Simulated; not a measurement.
# ReBr6Cs2, r2SCAN +U: a self-consistent calculation at fixed positions

Program: an electronic-structure code (development build), plane waves with its own PAW datasets. The cell is a known structure type with other elements put in, at an estimated volume. It was generated, and needn't be a real material.

## Input

Lengths are in Å, energies in eV and positions fractional. Keys for the starting density, mixing and convergence are left out.

```yaml
crystal:
  lattice:
    - [0.0, 5.29756455, 5.29756455]
    - [5.29756455, 0.0, 5.29756455]
    - [5.29756455, 5.29756455, 0.0]
  atoms:
    - { symbol: Re, position: [0.0, 0.0, 0.0] }
    - { symbol: Br, position: [0.761, 0.239, 0.239] }
    - { symbol: Br, position: [0.239, 0.761, 0.239] }
    - { symbol: Br, position: [0.239, 0.761, 0.761] }
    - { symbol: Br, position: [0.761, 0.239, 0.761] }
    - { symbol: Br, position: [0.239, 0.239, 0.761] }
    - { symbol: Br, position: [0.761, 0.761, 0.239] }
    - { symbol: Cs, position: [0.25, 0.25, 0.25] }
    - { symbol: Cs, position: [0.75, 0.75, 0.75] }
kpoints:
  mp_grid: { grid: [3, 3, 3], shift: [0.0, 0.0, 0.0] }
magnetization:
  spin_polarized: false
scf:
  occupations: { method: fermi_dirac }
  lower_state_search: "off"
hamiltonian:
  pseudopotentials: { kind: paw }
  xc: r2scan
  hubbard:
    projectors: all-electron-ortho-atomic
    sites: [{ species: Re, l: d, u_eff: 1.58 }]
basis:
  ecutwfc: 500
```

## Result

- Free energy: -39018.2453 eV per cell, -4335.3606 eV per atom (its zero depends on the PAW datasets)
- Energy extrapolated to zero smearing: -39018.0848 eV per cell
- Valence electrons: 75
- k-points at the start of the run: 4
- Spin: not polarised

Electrons near each atom are the smooth valence density's integral over a sphere (radii in Å: Re 1.40, Br 1.40, Cs 1.40). The spheres may overlap, only waves up to 11 Å⁻¹ are summed, and the values aren't ionic charges.

| Atom | Electrons |
|---|---|
| Re 1 | 13.42 |
| Br 2 | 6.12 |
| Br 3 | 6.12 |
| Br 4 | 6.12 |
| Br 5 | 6.12 |
| Br 6 | 6.12 |
| Br 7 | 6.12 |
| Cs 8 | 6.68 |
| Cs 9 | 6.68 |

Eigenvalues of the Hubbard occupation matrices (for one spin):

- Re 1 5d: 0.42 0.42 0.65 0.65 0.65

Long-wave Fourier components of the smooth valence density, as its integral over the cell times exp(-iG·r), in electrons:

| h k l | d, Å | Re | Im |
|---|---|---|---|
| 0 0 1 | 6.117 | 15.0 | 0.00 |
| 0 1 0 | 6.117 | 15.0 | 0.00 |
| 1 0 0 | 6.117 | 15.0 | 0.00 |
| 1 1 1 | 6.117 | 15.0 | 0.00 |
| 0 1 1 | 5.298 | 10.6 | 0.00 |
| 1 0 1 | 5.298 | 10.6 | 0.00 |
| 1 1 0 | 5.298 | 10.6 | 0.00 |
| 0 1 -1 | 3.746 | 10.5 | 0.00 |
| 1 0 -1 | 3.746 | 10.5 | 0.00 |
| 1 1 2 | 3.746 | 10.5 | 0.00 |
| 1 -1 0 | 3.746 | 10.5 | 0.00 |
| 1 2 1 | 3.746 | 10.5 | 0.00 |
| 2 1 1 | 3.746 | 10.5 | 0.00 |
| 1 1 -1 | 3.195 | 8.21 | 0.00 |

A later search on this cell and these settings reached a state 6.1 meV per atom lower, so the state above isn't the ground state.
